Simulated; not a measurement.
# Te2Cu3Cl2O6, r2SCAN: a self-consistent calculation at fixed positions

Program: an electronic-structure code (development build), plane waves with its own PAW datasets. The cell is a known structure type with other elements put in, at an estimated volume. It was generated, and needn't be a real material.

## Input

Lengths are in Å, energies in eV and positions fractional. Keys for the starting density, mixing and convergence are left out.

```yaml
crystal:
  lattice:
    - [4.610161, 3.208065, 0.0]
    - [4.610161, -3.208065, 0.0]
    - [2.706863, 0.0, -7.342001]
  atoms:
    - { symbol: Te, position: [0.84244, 0.84244, 0.73715] }
    - { symbol: Te, position: [0.15756, 0.15756, 0.26285] }
    - { symbol: Cu, position: [0.0, 0.0, 0.0] }
    - { symbol: Cu, position: [0.43034, 0.43034, 0.82039] }
    - { symbol: Cu, position: [0.56966, 0.56966, 0.17961] }
    - { symbol: Cl, position: [0.28908, 0.28908, 0.62983] }
    - { symbol: Cl, position: [0.71092, 0.71092, 0.37017] }
    - { symbol: O, position: [0.72895, 0.11095, 0.8494] }
    - { symbol: O, position: [0.88905, 0.27105, 0.1506] }
    - { symbol: O, position: [0.27105, 0.88905, 0.1506] }
    - { symbol: O, position: [0.11095, 0.72895, 0.8494] }
    - { symbol: O, position: [0.3508, 0.3508, 0.1343] }
    - { symbol: O, position: [0.6492, 0.6492, 0.8657] }
kpoints:
  mp_grid: { grid: [4, 4, 3], shift: [0.0, 0.0, 0.0] }
magnetization:
  spin_polarized: false
scf:
  occupations: { method: tetrahedron }
  lower_state_search: "off"
hamiltonian:
  pseudopotentials: { kind: paw }
  xc: r2scan
basis:
  ecutwfc: 500
```

## Result

- Free energy: -39455.3802 eV per cell, -3035.0292 eV per atom (its zero depends on the PAW datasets)
- Valence electrons: 139
- k-points at the start of the run: 17
- Spin: not polarised

Electrons near each atom are the smooth valence density's integral over a sphere (radii in Å: Te 1.40, Cu 1.40, Cl 1.28, O 0.95). The spheres may overlap, only waves up to 11 Å⁻¹ are summed, and the values aren't ionic charges.

| Atom | Electrons |
|---|---|
| Te 1 | 15.52 |
| Te 2 | 15.52 |
| Cu 3 | 18.67 |
| Cu 4 | 18.50 |
| Cu 5 | 18.50 |
| Cl 6 | 6.19 |
| Cl 7 | 6.19 |
| O 8 | 5.84 |
| O 9 | 5.84 |
| O 10 | 5.84 |
| O 11 | 5.84 |
| O 12 | 5.86 |
| O 13 | 5.86 |

Long-wave Fourier components of the smooth valence density, as its integral over the cell times exp(-iG·r), in electrons:

| h k l | d, Å | Re | Im |
|---|---|---|---|
| 0 0 1 | 7.342 | 43.5 | 0.00 |
| 1 0 0 | 5.154 | -2.16 | 0.00 |
| 0 1 0 | 5.154 | -2.16 | 0.00 |
| 0 1 1 | 4.698 | -5.38 | 0.00 |
| 1 0 1 | 4.698 | -5.38 | 0.00 |
| 1 1 1 | 4.463 | -18.0 | 0.00 |
| 1 1 0 | 4.325 | 27.1 | 0.00 |
| 1 0 -1 | 3.861 | 12.4 | 0.00 |
| 0 1 -1 | 3.861 | 12.4 | 0.00 |
| 0 0 2 | 3.671 | -33.1 | 0.00 |
| 1 1 2 | 3.449 | -8.87 | 0.00 |
| 0 1 2 | 3.332 | 14.6 | 0.00 |
| 1 0 2 | 3.332 | 14.6 | 0.00 |
| 1 1 -1 | 3.265 | 79.9 | 0.00 |

This state isn't known to be the ground state.
